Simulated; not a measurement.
# ReO6Sr2Zn, PBE: a self-consistent calculation at fixed positions

Program: an electronic-structure code (development build), plane waves with its own PAW datasets. The cell is disordered. It was generated, and needn't be a real material.

## Input

Lengths are in Å, energies in eV and positions fractional. Keys for the starting density, mixing and convergence are left out.

```yaml
crystal:
  lattice:
    - [4.725913, -0.673034, -0.530404]
    - [0.445474, 4.984484, 0.54414]
    - [0.017686, 0.798119, 5.41538]
  atoms:
    - { symbol: Re, position: [0.56895, 0.090835, 0.235482] }
    - { symbol: O, position: [0.502293, 0.410151, 0.876353] }
    - { symbol: O, position: [0.078654, 0.664107, 0.540713] }
    - { symbol: O, position: [0.280094, 0.462546, 0.450235] }
    - { symbol: O, position: [0.858926, 0.146654, 0.6298] }
    - { symbol: O, position: [0.837435, 0.749967, 0.240845] }
    - { symbol: O, position: [0.589821, 0.626112, 0.055288] }
    - { symbol: Sr, position: [0.350913, 0.99984, 0.730599] }
    - { symbol: Sr, position: [0.047752, 0.438221, 0.029083] }
    - { symbol: Zn, position: [0.687241, 0.518856, 0.557849] }
kpoints:
  mp_grid: { grid: [4, 4, 4], shift: [0.0, 0.5, 0.0] }
magnetization:
  spin_polarized: false
scf:
  occupations: { method: methfessel_paxton, width: 0.0198 }
  lower_state_search: "off"
hamiltonian:
  pseudopotentials: { kind: paw }
  xc: pbe
basis:
  ecutwfc: 420
```

## Result

- Free energy: -24666.8517 eV per cell, -2466.6852 eV per atom (its zero depends on the PAW datasets)
- Energy extrapolated to zero smearing: -24666.8517 eV per cell
- Valence electrons: 83
- k-points at the start of the run: 32
- Spin: not polarised

Electrons near each atom are the smooth valence density's integral over a sphere (radii in Å: Re 1.40, O 0.95, Sr 1.40, Zn 1.40). The spheres may overlap, only waves up to 11 Å⁻¹ are summed, and the values aren't ionic charges.

| Atom | Electrons |
|---|---|
| Re 1 | 13.37 |
| O 2 | 5.68 |
| O 3 | 5.56 |
| O 4 | 5.56 |
| O 5 | 5.55 |
| O 6 | 5.56 |
| O 7 | 5.58 |
| Sr 8 | 8.32 |
| Sr 9 | 8.23 |
| Zn 10 | 12.03 |

Long-wave Fourier components of the smooth valence density, as its integral over the cell times exp(-iG·r), in electrons:

| h k l | d, Å | Re | Im |
|---|---|---|---|
| 0 0 1 | 5.263 | -7.26 | -2.01 |
| 0 1 0 | 4.869 | -12.5 | -2.63 |
| 1 0 0 | 4.762 | -11.7 | 10.2 |
| 0 1 1 | 4.114 | 5.14 | -6.07 |
| 1 0 -1 | 3.751 | -11.0 | -4.01 |
| 1 -1 0 | 3.462 | -3.08 | -7.44 |
| 1 1 0 | 3.349 | -5.40 | 3.83 |
| 1 0 1 | 3.346 | 1.56 | 0.45 |
| 1 -1 -1 | 3.311 | -3.06 | 2.09 |
| 0 1 -1 | 3.203 | -0.99 | 1.53 |
| 1 1 1 | 2.947 | 6.55 | 10.2 |
| 1 1 -1 | 2.719 | -17.0 | -13.5 |
| 0 0 2 | 2.631 | 4.20 | -11.5 |
| 1 -1 1 | 2.601 | 5.05 | 6.36 |

This state isn't known to be the ground state.
